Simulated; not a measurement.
# Ga12Ta4, PBE: a self-consistent calculation at fixed positions

Program: an electronic-structure code (development build), plane waves with its own PAW datasets. The cell is strained, with displaced atoms. It was generated, and needn't be a real material.

## Input

Lengths are in Å, energies in eV and positions fractional. Keys for the starting density, mixing and convergence are left out.

```yaml
crystal:
  lattice:
    - [1.891818, 1.902983, 4.474044]
    - [5.744502, -1.949459, -4.483613]
    - [1.879866, 5.68142, -4.457306]
  atoms:
    - { symbol: Ga, position: [0.38078, 0.113663, 0.247472] }
    - { symbol: Ga, position: [0.877841, 0.607375, 0.227038] }
    - { symbol: Ga, position: [0.051779, 0.372529, 0.737128] }
    - { symbol: Ga, position: [0.686518, 0.875284, 0.757941] }
    - { symbol: Ta, position: [0.984661, 0.033431, 0.98096] }
    - { symbol: Ta, position: [0.459372, 0.493981, 0.986325] }
    - { symbol: Ta, position: [0.703338, 0.276444, 0.479245] }
    - { symbol: Ta, position: [0.231606, 0.727294, 0.544053] }
    - { symbol: Ga, position: [0.135784, 0.03189, 0.617542] }
    - { symbol: Ga, position: [0.676585, 0.577174, 0.650802] }
    - { symbol: Ga, position: [0.902561, 0.318438, 0.131228] }
    - { symbol: Ga, position: [0.447684, 0.815006, 0.107882] }
    - { symbol: Ga, position: [0.550737, 0.206516, 0.869752] }
    - { symbol: Ga, position: [0.060542, 0.695034, 0.887035] }
    - { symbol: Ga, position: [0.343762, 0.462272, 0.393961] }
    - { symbol: Ga, position: [0.725475, 0.893976, 0.386566] }
kpoints:
  mp_grid: { grid: [4, 3, 3], shift: [0.0, 0.5, 0.0] }
magnetization:
  spin_polarized: false
scf:
  occupations: { method: fermi_dirac }
  lower_state_search: "off"
hamiltonian:
  pseudopotentials: { kind: paw }
  xc: pbe
basis:
  ecutwfc: 420
```

## Result

- Free energy: -85124.5653 eV per cell, -5320.2853 eV per atom (its zero depends on the PAW datasets)
- Energy extrapolated to zero smearing: -85124.4624 eV per cell
- Valence electrons: 208
- k-points at the start of the run: 19
- Spin: not polarised

Electrons near each atom are the smooth valence density's integral over a sphere (radii in Å: Ga 1.40, Ta 1.40). The spheres may overlap, only waves up to 11 Å⁻¹ are summed, and the values aren't ionic charges.

| Atom | Electrons |
|---|---|
| Ga 1 | 12.24 |
| Ga 2 | 12.29 |
| Ga 3 | 12.55 |
| Ga 4 | 12.45 |
| Ta 5 | 11.23 |
| Ta 6 | 11.18 |
| Ta 7 | 11.29 |
| Ta 8 | 11.22 |
| Ga 9 | 12.18 |
| Ga 10 | 12.49 |
| Ga 11 | 12.22 |
| Ga 12 | 12.18 |
| Ga 13 | 12.22 |
| Ga 14 | 12.42 |
| Ga 15 | 12.17 |
| Ga 16 | 12.24 |

Long-wave Fourier components of the smooth valence density, as its integral over the cell times exp(-iG·r), in electrons:

| h k l | d, Å | Re | Im |
|---|---|---|---|
| 0 0 1 | 6.986 | 2.35 | 6.85 |
| 0 1 0 | 6.741 | -6.00 | 4.29 |
| 0 1 1 | 5.900 | -2.25 | -2.10 |
| 1 0 0 | 4.926 | -2.57 | 10.4 |
| 1 -1 0 | 4.705 | -2.03 | -0.46 |
| 1 -1 -1 | 4.471 | -6.57 | -9.12 |
| 0 1 -1 | 4.216 | 5.11 | -3.94 |
| 1 0 -1 | 4.088 | 4.91 | -10.9 |
| 1 0 1 | 3.966 | 2.70 | 11.8 |
| 0 1 2 | 3.617 | 5.54 | 2.35 |
| 0 2 1 | 3.514 | -11.7 | -7.42 |
| 1 1 0 | 3.508 | -4.48 | -0.01 |
| 1 -1 1 | 3.507 | -10.8 | 7.70 |
| 0 0 2 | 3.493 | -5.86 | -2.22 |

This state isn't known to be the ground state.
